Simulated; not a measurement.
# KAlS2O8, a composed functional: a self-consistent calculation at fixed positions

Program: an electronic-structure code (development build), plane waves with its own PAW datasets. The cell is a known structure type with other elements put in, at an estimated volume, with no exact symmetry. It was generated, and needn't be a real material.

## Input

Lengths are in Å, energies in eV and positions fractional. Keys for the starting density, mixing and convergence are left out.

```yaml
crystal:
  lattice:
    - [4.61796128, 0.01309411, -0.03698462]
    - [-2.29764067, 3.97918177, 0.04497774]
    - [-0.06255768, 0.05172968, 7.76966063]
  atoms:
    - { symbol: K, position: [0.925505, 0.939266, 0.003423] }
    - { symbol: Al, position: [0.019533, 0.970159, 0.490516] }
    - { symbol: S, position: [0.319165, 0.684395, 0.229067] }
    - { symbol: S, position: [0.727225, 0.328977, 0.793673] }
    - { symbol: O, position: [0.321562, 0.678019, 0.01679] }
    - { symbol: O, position: [0.671599, 0.306755, 0.990386] }
    - { symbol: O, position: [0.292975, 0.287329, 0.317133] }
    - { symbol: O, position: [0.631608, 0.965832, 0.319678] }
    - { symbol: O, position: [0.982852, 0.671102, 0.310707] }
    - { symbol: O, position: [0.376197, 0.358758, 0.682154] }
    - { symbol: O, position: [0.989092, 0.653166, 0.648175] }
    - { symbol: O, position: [0.714375, 0.978532, 0.695642] }
kpoints:
  mp_grid: { grid: [5, 5, 3], shift: [0.0, 0.0, 0.0] }
magnetization:
  spin_polarized: false
scf:
  occupations: { method: fermi_dirac }
  lower_state_search: "off"
hamiltonian:
  pseudopotentials: { kind: paw }
  xc: { exchange: r2scan, correlation: pbesol }
basis:
  ecutwfc: 500
```

## Result

- Free energy: -8455.5132 eV per cell, -704.6261 eV per atom (its zero depends on the PAW datasets)
- Energy extrapolated to zero smearing: -8455.5121 eV per cell
- Valence electrons: 72
- k-points at the start of the run: 38
- Spin: not polarised

Electrons near each atom are the smooth valence density's integral over a sphere (radii in Å: K 1.40, Al 1.40, S 1.32, O 0.95). The spheres may overlap, only waves up to 11 Å⁻¹ are summed, and the values aren't ionic charges.

| Atom | Electrons |
|---|---|
| K 1 | 8.01 |
| Al 2 | 2.63 |
| S 3 | 7.19 |
| S 4 | 6.63 |
| O 5 | 5.69 |
| O 6 | 5.78 |
| O 7 | 5.63 |
| O 8 | 5.84 |
| O 9 | 5.78 |
| O 10 | 5.53 |
| O 11 | 5.72 |
| O 12 | 5.60 |

Long-wave Fourier components of the smooth valence density, as the integral over the cell of the density times exp(-iG·r), in electrons:

| h k l | d, Å | Re | Im |
|---|---|---|---|
| 0 0 1 | 7.768 | 4.61 | -1.14 |
| 1 0 0 | 4.006 | 0.55 | 3.91 |
| 0 1 0 | 3.985 | 0.01 | 3.85 |
| 1 -1 0 | 3.985 | -1.51 | 0.50 |
| 0 0 2 | 3.884 | -7.99 | -0.57 |
| 1 -1 -1 | 3.576 | -5.61 | 0.73 |
| 1 0 -1 | 3.571 | 7.02 | 2.84 |
| 0 1 1 | 3.565 | 7.12 | -1.40 |
| 1 0 1 | 3.550 | -9.09 | 2.98 |
| 0 1 -1 | 3.527 | -4.69 | 2.20 |
| 1 -1 1 | 3.517 | 0.58 | 2.92 |
| 1 -1 -2 | 2.811 | -1.00 | -0.51 |
| 0 1 2 | 2.800 | 5.18 | 4.05 |
| 1 0 -2 | 2.799 | 4.30 | 2.58 |

This state isn't known to be the ground state.
